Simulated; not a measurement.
# Sb6Be, PBE: a self-consistent calculation at fixed positions

Program: an electronic-structure code (development build), plane waves with its own PAW datasets. The cell is a known structure type with other elements put in, then strained and with its atoms displaced. It was generated, and needn't be a real material.

## Input

Lengths are in Å, energies in eV and positions fractional. Keys for the starting density, mixing and convergence are left out.

```yaml
crystal:
  lattice:
    - [5.285378, 0.163319, -0.013269]
    - [-2.501251, 4.679482, 0.06892]
    - [-0.114185, -3.066269, 8.225375]
  atoms:
    - { symbol: Sb, position: [0.080077, 0.156379, 0.239374] }
    - { symbol: Sb, position: [0.933704, 0.847367, 0.763987] }
    - { symbol: Sb, position: [0.3888, 0.749383, 0.126887] }
    - { symbol: Sb, position: [0.614132, 0.251501, 0.870894] }
    - { symbol: Sb, position: [0.212418, 0.419899, 0.632197] }
    - { symbol: Sb, position: [0.801842, 0.597795, 0.373105] }
    - { symbol: Be, position: [0.003183, 0.998835, 0.998418] }
kpoints:
  mp_grid: { grid: [4, 4, 2], shift: [0.5, 0.5, 0.5] }
magnetization:
  spin_polarized: false
scf:
  occupations: { method: methfessel_paxton, width: 0.0757 }
  lower_state_search: "off"
hamiltonian:
  pseudopotentials: { kind: paw }
  xc: pbe
basis:
  ecutwfc: 420
```

## Result

- Free energy: -38993.9551 eV per cell, -5570.5650 eV per atom (its zero depends on the PAW datasets)
- Energy extrapolated to zero smearing: -38993.9543 eV per cell
- Valence electrons: 92
- k-points at the start of the run: 16
- Spin: not polarised

Electrons near each atom are the smooth valence density's integral over a sphere (radii in Å: Sb 1.40, Be 1.31). The spheres may overlap, only waves up to 11 Å⁻¹ are summed, and the values aren't ionic charges.

| Atom | Electrons |
|---|---|
| Sb 1 | 13.20 |
| Sb 2 | 13.24 |
| Sb 3 | 12.87 |
| Sb 4 | 12.87 |
| Sb 5 | 12.87 |
| Sb 6 | 12.86 |
| Be 7 | 2.70 |

Long-wave Fourier components of the smooth valence density, as its integral over the cell times exp(-iG·r), in electrons:

| h k l | d, Å | Re | Im |
|---|---|---|---|
| 0 0 1 | 8.265 | 4.04 | 0.44 |
| 1 0 0 | 4.660 | 10.9 | -1.06 |
| 0 1 -1 | 4.646 | 9.12 | -0.04 |
| 0 1 0 | 4.478 | -5.37 | 0.94 |
| 1 -1 0 | 4.442 | 12.6 | -0.49 |
| 1 0 -1 | 4.415 | -8.68 | 0.17 |
| 1 -1 1 | 4.206 | -3.93 | -0.43 |
| 0 0 2 | 4.132 | -22.7 | 0.52 |
| 1 0 1 | 3.778 | -17.0 | -0.19 |
| 0 1 -2 | 3.725 | -16.7 | -0.01 |
| 1 -1 -1 | 3.673 | -17.7 | 0.70 |
| 0 1 1 | 3.478 | 18.5 | -0.96 |
| 1 0 -2 | 3.413 | 16.4 | -0.20 |
| 1 -1 2 | 3.304 | 18.6 | 0.50 |

This state isn't known to be the ground state.
